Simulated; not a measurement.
# CuO4N4H6, r2SCAN: a self-consistent calculation at fixed positions

Program: an electronic-structure code (development build), plane waves with its own PAW datasets. The cell is a slab in vacuum. It was generated, and needn't be a real material.

## Input

Lengths are in Å, energies in eV and positions fractional. Keys for the starting density, mixing and convergence are left out.

```yaml
crystal:
  lattice:
    - [7.575759, 0.0, 0.0]
    - [0.335947, 4.457737, 0.0]
    - [0.0, 0.0, 20.57571591]
  atoms:
    - { symbol: Cu, position: [0.781234, 0.108472, 0.50101812] }
    - { symbol: O, position: [0.710803, 0.567663, 0.57442477] }
    - { symbol: O, position: [0.820378, 0.660592, 0.41310835] }
    - { symbol: O, position: [0.243321, 0.581551, 0.57676784] }
    - { symbol: O, position: [0.303373, 0.645618, 0.41446637] }
    - { symbol: "N", position: [0.77147, 0.43771, 0.41431495] }
    - { symbol: "N", position: [0.801542, 0.827008, 0.58689165] }
    - { symbol: "N", position: [0.508652, 0.140381, 0.49252011] }
    - { symbol: "N", position: [0.052045, 0.144977, 0.50464749] }
    - { symbol: H, position: [0.090815, 0.306114, 0.53354456] }
    - { symbol: H, position: [0.480342, 0.954136, 0.45721705] }
    - { symbol: H, position: [0.074446, 0.205883, 0.44976704] }
    - { symbol: H, position: [0.462198, 0.028144, 0.5400685] }
    - { symbol: H, position: [0.45068, 0.318704, 0.48712308] }
    - { symbol: H, position: [0.087695, 0.953456, 0.5073731] }
kpoints:
  mp_grid: { grid: [3, 4, 1], shift: [0.5, 0.0, 0.0] }
magnetization:
  spin_polarized: false
scf:
  occupations: { method: fermi_dirac, width: 0.0325 }
  lower_state_search: "off"
hamiltonian:
  pseudopotentials: { kind: paw }
  xc: r2scan
efield:
  axis: 3
  dipole_correction: true
basis:
  ecutwfc: 500
```

## Result

- Free energy: -10520.2497 eV per cell, -701.3500 eV per atom (its zero depends on the PAW datasets)
- Energy extrapolated to zero smearing: -10520.2018 eV per cell
- Valence electrons: 69
- k-points at the start of the run: 7
- Spin: not polarised

Electrons near each atom are the smooth valence density's integral over a sphere (radii in Å: Cu 1.40, O 0.95, N 1.02, H 0.66). The spheres may overlap, only waves up to 11 Å⁻¹ are summed, and the values aren't ionic charges.

| Atom | Electrons |
|---|---|
| Cu 1 | 18.45 |
| O 2 | 5.52 |
| O 3 | 6.19 |
| O 4 | 5.21 |
| O 5 | 5.23 |
| N 6 | 5.79 |
| N 7 | 4.60 |
| N 8 | 5.37 |
| N 9 | 5.48 |
| H 10 | 0.97 |
| H 11 | 0.74 |
| H 12 | 0.71 |
| H 13 | 0.71 |
| H 14 | 1.22 |
| H 15 | 1.25 |

Long-wave Fourier components of the smooth valence density, as its integral over the cell times exp(-iG·r), in electrons:

| h k l | d, Å | Re | Im |
|---|---|---|---|
| 0 0 1 | 20.576 | -63.8 | -0.71 |
| 0 0 2 | 10.288 | 49.8 | 0.87 |
| 1 0 0 | 7.554 | 4.31 | 22.4 |
| 1 0 1 | 7.091 | -4.11 | -21.0 |
| 1 0 -1 | 7.091 | -3.99 | -21.3 |
| 0 0 3 | 6.859 | -31.6 | -0.21 |
| 1 0 2 | 6.089 | 3.49 | 17.6 |
| 1 0 -2 | 6.089 | 3.26 | 18.3 |
| 0 0 4 | 5.144 | 14.5 | -1.11 |
| 1 0 3 | 5.078 | -2.74 | -13.3 |
| 1 0 -3 | 5.078 | -2.37 | -14.4 |
| 0 1 0 | 4.458 | 2.87 | -3.62 |
| 0 1 1 | 4.357 | -5.36 | 7.15 |
| 0 1 -1 | 4.357 | -4.47 | 4.00 |

This state isn't known to be the ground state.
